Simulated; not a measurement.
# PLiS4Zn, HSE06: a self-consistent calculation at fixed positions

Program: an electronic-structure code (development build), plane waves with its own PAW datasets. The cell matches entry 1531663 of the Crystallography Open Database, at 0.971 times its volume per atom.

## Input

Lengths are in Å, energies in eV and positions fractional. Keys for the starting density, mixing and convergence are left out.

```yaml
crystal:
  lattice:
    - [0.0, 5.682098, 0.0]
    - [5.682098, 0.0, 0.0]
    - [2.841049, 2.841049, -4.413578]
  atoms:
    - { symbol: P, position: [0.75, 0.25, 0.5] }
    - { symbol: Li, position: [0.5, 0.5, 0.0] }
    - { symbol: S, position: [0.412, 0.9223, 0.7304] }
    - { symbol: S, position: [0.0777, 0.1424, 0.2696] }
    - { symbol: S, position: [0.8576, 0.3473, 0.7304] }
    - { symbol: S, position: [0.6527, 0.588, 0.2696] }
    - { symbol: Zn, position: [0.0, 0.0, 0.0] }
kpoints:
  mp_grid: { grid: [2, 2, 2], shift: [0, 0, 0] }
magnetization:
  spin_polarized: false
scf:
  occupations: { method: fermi_dirac }
hamiltonian:
  pseudopotentials: { kind: paw }
  xc: hse06
basis:
  ecutwfc: 420
```

## Result

The hybrid ran on the mesh above. Its free energy and density were then corrected to a 4×4×4 mesh, by adding the change that a PBE run showed between the two meshes.

- Free energy: -7895.2050 eV per cell, -1127.8864 eV per atom (its zero depends on the PAW datasets)
- Valence electrons: 44
- k-points at the start of the run: 4
- Spin: not polarised

Electrons near each atom are the smooth valence density's integral over a sphere (radii in Å: P 1.39, Li 1.40, S 1.32, Zn 1.40). The spheres may overlap, only waves up to 11 Å⁻¹ are summed, and the values aren't ionic charges.

| Atom | Electrons |
|---|---|
| P 1 | 5.71 |
| Li 2 | 2.95 |
| S 3 | 5.55 |
| S 4 | 5.55 |
| S 5 | 5.55 |
| S 6 | 5.55 |
| Zn 7 | 11.48 |

Long-wave Fourier components of the smooth valence density, as its integral over the cell times exp(-iG·r), in electrons:

| h k l | d, Å | Re | Im |
|---|---|---|---|
| 0 1 0 | 4.778 | 8.15 | -5.74 |
| 0 1 1 | 4.778 | 8.15 | 5.74 |
| 1 0 0 | 4.778 | 8.15 | 5.74 |
| 1 0 1 | 4.778 | 8.15 | -5.74 |
| 0 0 1 | 4.414 | 7.09 | 0.00 |
| 1 1 1 | 4.018 | 8.51 | 0.00 |
| 1 -1 0 | 4.018 | 8.51 | 0.00 |
| 1 1 0 | 2.971 | 11.8 | -9.85 |
| 1 1 2 | 2.971 | 11.8 | 9.85 |
| 1 -1 1 | 2.971 | 11.8 | -9.85 |
| 1 -1 -1 | 2.971 | 11.8 | 9.85 |
| 0 2 1 | 2.841 | 2.70 | 0.00 |
| 2 0 1 | 2.841 | 2.70 | 0.00 |
| 0 1 2 | 2.613 | 5.83 | -0.03 |

This state isn't known to be the ground state.
